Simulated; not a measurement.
# Sc2Zr2Rh4Si4, PBE: a self-consistent calculation at fixed positions

Program: an electronic-structure code (development build), plane waves with its own PAW datasets. The cell is a stack of two films. It was generated, and needn't be a real material.

## Input

Lengths are in Å, energies in eV and positions fractional. Keys for the starting density, mixing and convergence are left out.

```yaml
crystal:
  lattice:
    - [3.888646, -0.084839, -0.03842]
    - [-0.084628, 4.080286, 0.136813]
    - [-0.109292, 0.390161, 11.628741]
  atoms:
    - { symbol: Sc, position: [0.398874, 0.265002, 0.284882] }
    - { symbol: Sc, position: [0.917214, 0.301059, 0.10022] }
    - { symbol: Zr, position: [0.89569, 0.791574, 0.286158] }
    - { symbol: Zr, position: [0.410919, 0.748857, 0.096476] }
    - { symbol: Rh, position: [0.584373, 0.869797, 0.574178], spin: 1.0 }
    - { symbol: Rh, position: [0.835227, 0.371416, 0.747289], spin: 1.0 }
    - { symbol: Rh, position: [0.099927, 0.221471, 0.461129], spin: 1.0 }
    - { symbol: Rh, position: [0.310985, 0.681645, 0.846578], spin: 1.0 }
    - { symbol: Si, position: [0.817099, 0.913689, 0.872787] }
    - { symbol: Si, position: [0.580683, 0.398164, 0.464528] }
    - { symbol: Si, position: [0.277052, 0.169571, 0.759533] }
    - { symbol: Si, position: [0.08244, 0.683293, 0.590189] }
kpoints:
  mp_grid: { grid: [5, 5, 2], shift: [0.5, 0.0, 0.5] }
magnetization:
  spin_polarized: true
scf:
  occupations: { method: cold, width: 0.2195 }
hamiltonian:
  pseudopotentials: { kind: paw }
  xc: pbe
basis:
  ecutwfc: 420
```

## Result

- Free energy: -40789.7234 eV per cell, -3399.1436 eV per atom (its zero depends on the PAW datasets)
- Energy extrapolated to zero smearing: -40789.7267 eV per cell
- Valence electrons: 130
- k-points at the start of the run: 25
- Spin: collinear, with every site's spin moment under 0.01 μB

Electrons near each atom are the smooth valence density's integral over a sphere (radii in Å: Sc 1.40, Zr 1.40, Rh 1.40, Si 1.40). The spheres may overlap, only waves up to 11 Å⁻¹ are summed, and the values aren't ionic charges.

| Atom | Electrons |
|---|---|
| Sc 1 | 10.39 |
| Sc 2 | 9.93 |
| Zr 3 | 10.37 |
| Zr 4 | 10.34 |
| Rh 5 | 17.00 |
| Rh 6 | 17.17 |
| Rh 7 | 17.18 |
| Rh 8 | 17.04 |
| Si 9 | 4.20 |
| Si 10 | 5.02 |
| Si 11 | 5.12 |
| Si 12 | 4.61 |

Long-wave Fourier components of the smooth valence density, as its integral over the cell times exp(-iG·r), in electrons:

| h k l | d, Å | Re | Im |
|---|---|---|---|
| 0 0 1 | 11.608 | -12.5 | 6.78 |
| 0 0 2 | 5.804 | -8.20 | 0.59 |
| 0 1 0 | 4.071 | -4.25 | -0.70 |
| 0 1 1 | 3.924 | -19.8 | 3.95 |
| 1 0 0 | 3.886 | 1.48 | -2.28 |
| 0 0 3 | 3.869 | -21.4 | -8.04 |
| 0 1 -1 | 3.764 | -3.77 | 18.6 |
| 1 0 -1 | 3.704 | 2.50 | -1.27 |
| 1 0 1 | 3.666 | -6.72 | -7.94 |
| 0 1 2 | 3.442 | 16.1 | -4.34 |
| 1 0 -2 | 3.255 | -18.5 | -13.6 |
| 0 1 -2 | 3.233 | 9.53 | 7.24 |
| 1 0 2 | 3.204 | 13.8 | -0.72 |
| 0 1 3 | 2.902 | -24.2 | 11.9 |

This state isn't known to be the ground state.
